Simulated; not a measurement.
# Pr2Tl4, r2SCAN: a self-consistent calculation at fixed positions

Program: an electronic-structure code (development build), plane waves with its own PAW datasets. The cell is a known structure type with other elements put in, at an estimated volume. It was generated, and needn't be a real material.

## Input

Lengths are in Å, energies in eV and positions fractional. Keys for the starting density, mixing and convergence are left out.

```yaml
crystal:
  lattice:
    - [0.0, 4.596552, 4.596552]
    - [4.596552, 0.0, 4.596552]
    - [4.596552, 4.596552, 0.0]
  atoms:
    - { symbol: Pr, position: [0.0, 0.0, 0.0] }
    - { symbol: Pr, position: [0.25, 0.25, 0.25] }
    - { symbol: Tl, position: [0.625, 0.625, 0.625] }
    - { symbol: Tl, position: [0.125, 0.625, 0.625] }
    - { symbol: Tl, position: [0.625, 0.625, 0.125] }
    - { symbol: Tl, position: [0.625, 0.125, 0.625] }
kpoints:
  mp_grid: { grid: [4, 4, 4], shift: [0.0, 0.0, 0.0] }
magnetization:
  spin_polarized: false
scf:
  occupations: { method: fermi_dirac }
  lower_state_search: standard
hamiltonian:
  pseudopotentials: { kind: paw }
  xc: r2scan
basis:
  ecutwfc: 500
```

## Result

- Free energy: -59730.0001 eV per cell, -9955.0000 eV per atom (its zero depends on the PAW datasets)
- Energy extrapolated to zero smearing: -59729.6016 eV per cell
- Valence electrons: 78
- k-points at the start of the run: 36 (the crystal's symmetry wasn't imposed)
- Spin: not polarised

Electrons near each atom are the smooth valence density's integral over a sphere (radii in Å: Pr 1.40, Tl 1.40). The spheres may overlap, only waves up to 11 Å⁻¹ are summed, and the values aren't ionic charges.

| Atom | Electrons |
|---|---|
| Pr 1 | 10.30 |
| Pr 2 | 10.30 |
| Tl 3 | 11.30 |
| Tl 4 | 11.30 |
| Tl 5 | 11.30 |
| Tl 6 | 11.30 |

Long-wave Fourier components of the smooth valence density, as its integral over the cell times exp(-iG·r), in electrons:

| h k l | d, Å | Re | Im |
|---|---|---|---|
| 0 0 1 | 5.308 | -5.31 | 5.31 |
| 0 1 0 | 5.308 | -5.31 | 5.31 |
| 1 0 0 | 5.308 | -5.31 | 5.31 |
| 1 1 1 | 5.308 | -5.31 | -5.31 |
| 0 1 -1 | 3.250 | 12.2 | 0.00 |
| 1 0 -1 | 3.250 | 12.2 | 0.00 |
| 1 1 2 | 3.250 | 12.2 | 0.00 |
| 1 -1 0 | 3.250 | 12.2 | 0.00 |
| 1 2 1 | 3.250 | 12.2 | 0.00 |
| 2 1 1 | 3.250 | 12.2 | 0.00 |
| 1 1 -1 | 2.772 | 14.0 | -14.0 |
| 1 2 0 | 2.772 | 14.0 | 14.0 |
| 2 1 0 | 2.772 | 14.0 | 14.0 |
| 2 2 1 | 2.772 | 14.0 | -14.0 |

This state isn't known to be the ground state.
